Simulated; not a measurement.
# Li8Se4, PBE: a self-consistent calculation at fixed positions

Program: an electronic-structure code (development build), plane waves with its own PAW datasets. The cell is a slab in vacuum. It was generated, and needn't be a real material.

## Input

Lengths are in Å, energies in eV and positions fractional. Keys for the starting density, mixing and convergence are left out.

```yaml
crystal:
  lattice:
    - [4.127272, 0.0, 0.0]
    - [-2.021532, -3.783889, 0.0]
    - [0.0, 0.0, 25.0963]
  atoms:
    - { symbol: Li, position: [0.555341, 0.568612, 0.09745] }
    - { symbol: Li, position: [0.194065, 0.82358, 0.243924] }
    - { symbol: Li, position: [0.914409, 0.211481, 0.385668] }
    - { symbol: Li, position: [0.585735, 0.616407, 0.518427] }
    - { symbol: Li, position: [0.152556, 0.788807, 0.031788] }
    - { symbol: Li, position: [0.884298, 0.228465, 0.168557] }
    - { symbol: Li, position: [0.544649, 0.554935, 0.309735] }
    - { symbol: Li, position: [0.238237, 0.890797, 0.452805] }
    - { symbol: Se, position: [0.847278, 0.243136, 0.06578] }
    - { symbol: Se, position: [0.541952, 0.593064, 0.212244] }
    - { symbol: Se, position: [0.258794, 0.930275, 0.341818] }
    - { symbol: Se, position: [0.901854, 0.300684, 0.482332] }
kpoints:
  mp_grid: { grid: [5, 5, 1], shift: [0.0, 0.0, 0.0] }
magnetization:
  spin_polarized: false
scf:
  occupations: { method: fermi_dirac }
  lower_state_search: "off"
hamiltonian:
  pseudopotentials: { kind: paw }
  xc: pbe
basis:
  ecutwfc: 420
```

## Result

- Free energy: -23527.4278 eV per cell, -1960.6190 eV per atom (its zero depends on the PAW datasets)
- Energy extrapolated to zero smearing: -23527.4278 eV per cell
- Valence electrons: 88
- k-points at the start of the run: 13
- Spin: not polarised

Electrons near each atom are the smooth valence density's integral over a sphere (radii in Å: Li 1.40, Se 1.40). The spheres may overlap, only waves up to 11 Å⁻¹ are summed, and the values aren't ionic charges.

| Atom | Electrons |
|---|---|
| Li 1 | 2.76 |
| Li 2 | 3.02 |
| Li 3 | 2.78 |
| Li 4 | 2.62 |
| Li 5 | 2.74 |
| Li 6 | 2.69 |
| Li 7 | 2.88 |
| Li 8 | 2.80 |
| Se 9 | 15.14 |
| Se 10 | 15.15 |
| Se 11 | 15.13 |
| Se 12 | 15.15 |

Long-wave Fourier components of the smooth valence density, as its integral over the cell times exp(-iG·r), in electrons:

| h k l | d, Å | Re | Im |
|---|---|---|---|
| 0 0 1 | 25.096 | -8.40 | -50.1 |
| 0 0 2 | 12.548 | 8.27 | -1.62 |
| 0 0 3 | 8.365 | -6.19 | -14.0 |
| 0 0 4 | 6.274 | 12.8 | -8.70 |
| 0 0 5 | 5.019 | -10.7 | -13.2 |
| 0 0 6 | 4.183 | 11.2 | -18.3 |
| 0 1 0 | 3.784 | -4.08 | -8.31 |
| 0 1 1 | 3.742 | 0.52 | 0.97 |
| 0 1 -1 | 3.742 | -10.2 | -2.10 |
| 1 0 0 | 3.640 | 4.24 | 7.24 |
| 0 1 2 | 3.623 | -5.85 | -9.80 |
| 0 1 -2 | 3.623 | 8.31 | -40.2 |
| 1 -1 0 | 3.606 | -13.4 | 7.48 |
| 1 0 1 | 3.603 | -7.13 | 16.5 |

This state isn't known to be the ground state.
